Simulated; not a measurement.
# GaTa, PBE: a self-consistent calculation at fixed positions

Program: an electronic-structure code (development build), plane waves with its own PAW datasets. The cell is a known structure type with other elements put in, at an estimated volume. It was generated, and needn't be a real material.

## Input

Lengths are in Å, energies in eV and positions fractional. Keys for the starting density, mixing and convergence are left out.

```yaml
crystal:
  lattice:
    - [0.0, 2.68306, 2.68306]
    - [2.68306, 0.0, 2.68306]
    - [2.68306, 2.68306, 0.0]
  atoms:
    - { symbol: Ga, position: [0.0, 0.0, 0.0] }
    - { symbol: Ta, position: [0.5, 0.5, 0.5] }
kpoints:
  mp_grid: { grid: [6, 6, 6], shift: [0.0, 0.0, 0.0] }
magnetization:
  spin_polarized: false
scf:
  occupations: { method: fermi_dirac, width: 0.0133 }
  lower_state_search: "off"
hamiltonian:
  pseudopotentials: { kind: paw }
  xc: pbe
basis:
  ecutwfc: 420
```

## Result

- Free energy: -13714.7201 eV per cell, -6857.3600 eV per atom (its zero depends on the PAW datasets)
- Energy extrapolated to zero smearing: -13714.7196 eV per cell
- Valence electrons: 26
- k-points at the start of the run: 16
- Spin: not polarised

Electrons near each atom are the smooth valence density's integral over a sphere (radii in Å: Ga 1.40, Ta 1.40). The spheres may overlap, only waves up to 11 Å⁻¹ are summed, and the values aren't ionic charges.

| Atom | Electrons |
|---|---|
| Ga 1 | 12.51 |
| Ta 2 | 11.05 |

Long-wave Fourier components of the smooth valence density, as its integral over the cell times exp(-iG·r), in electrons:

| h k l | d, Å | Re | Im |
|---|---|---|---|
| 0 0 1 | 3.098 | 2.55 | 0.00 |
| 0 1 0 | 3.098 | 2.55 | 0.00 |
| 1 0 0 | 3.098 | 2.55 | 0.00 |
| 1 1 1 | 3.098 | 2.55 | 0.00 |
| 0 1 1 | 2.683 | 14.1 | 0.00 |
| 1 0 1 | 2.683 | 14.1 | 0.00 |
| 1 1 0 | 2.683 | 14.1 | 0.00 |
| 0 1 -1 | 1.897 | 9.71 | 0.00 |
| 1 0 -1 | 1.897 | 9.71 | 0.00 |
| 1 1 2 | 1.897 | 9.71 | 0.00 |
| 1 2 1 | 1.897 | 9.71 | 0.00 |
| 1 -1 0 | 1.897 | 9.71 | 0.00 |
| 2 1 1 | 1.897 | 9.71 | 0.00 |
| 0 1 2 | 1.618 | 3.64 | 0.00 |

This state isn't known to be the ground state.
